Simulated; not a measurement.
# AuMg, PBE: a self-consistent calculation at fixed positions

Program: an electronic-structure code (development build), plane waves with its own PAW datasets. The cell is strained, with displaced atoms. It was generated, and needn't be a real material.

## Input

Lengths are in Å, energies in eV and positions fractional. Keys for the starting density, mixing and convergence are left out.

```yaml
crystal:
  lattice:
    - [3.216739, 0.04091, -0.021362]
    - [0.04091, 3.13859, -0.022977]
    - [-0.021362, -0.022977, 3.257561]
  atoms:
    - { symbol: Au, position: [0.006896, 0.983044, 0.005137] }
    - { symbol: Mg, position: [0.505173, 0.498771, 0.49744] }
kpoints:
  mp_grid: { grid: [6, 6, 6], shift: [0.5, 0.5, 0.0] }
magnetization:
  spin_polarized: false
scf:
  occupations: { method: cold, width: 0.1004 }
  lower_state_search: "off"
hamiltonian:
  pseudopotentials: { kind: paw }
  xc: pbe
basis:
  ecutwfc: 420
```

## Result

- Free energy: -15074.2497 eV per cell, -7537.1249 eV per atom (its zero depends on the PAW datasets)
- Energy extrapolated to zero smearing: -15074.2498 eV per cell
- Valence electrons: 29
- k-points at the start of the run: 108
- Spin: not polarised

Electrons near each atom are the smooth valence density's integral over a sphere (radii in Å: Au 1.40, Mg 1.40). The spheres may overlap, only waves up to 11 Å⁻¹ are summed, and the values aren't ionic charges.

| Atom | Electrons |
|---|---|
| Au 1 | 17.96 |
| Mg 2 | 9.22 |

Long-wave Fourier components of the smooth valence density, as its integral over the cell times exp(-iG·r), in electrons:

| h k l | d, Å | Re | Im |
|---|---|---|---|
| 0 0 1 | 3.257 | 5.16 | -0.53 |
| 1 0 0 | 3.216 | 5.09 | -0.30 |
| 0 1 0 | 3.138 | 4.86 | 1.25 |
| 1 0 -1 | 2.303 | 14.9 | -0.40 |
| 0 1 -1 | 2.276 | 14.6 | 1.13 |
| 1 1 0 | 2.275 | 14.7 | 0.39 |
| 1 0 1 | 2.274 | 14.7 | -0.75 |
| 0 1 1 | 2.244 | 14.5 | 0.77 |
| 1 -1 0 | 2.217 | 14.2 | -1.48 |
| 1 1 -1 | 1.882 | 0.73 | 0.83 |
| 1 1 1 | 1.848 | 0.61 | 0.23 |
| 1 -1 1 | 1.834 | 0.45 | -0.95 |
| 1 -1 -1 | 1.832 | 0.51 | -0.40 |
| 0 0 2 | 1.629 | 9.60 | -0.14 |

This state isn't known to be the ground state.
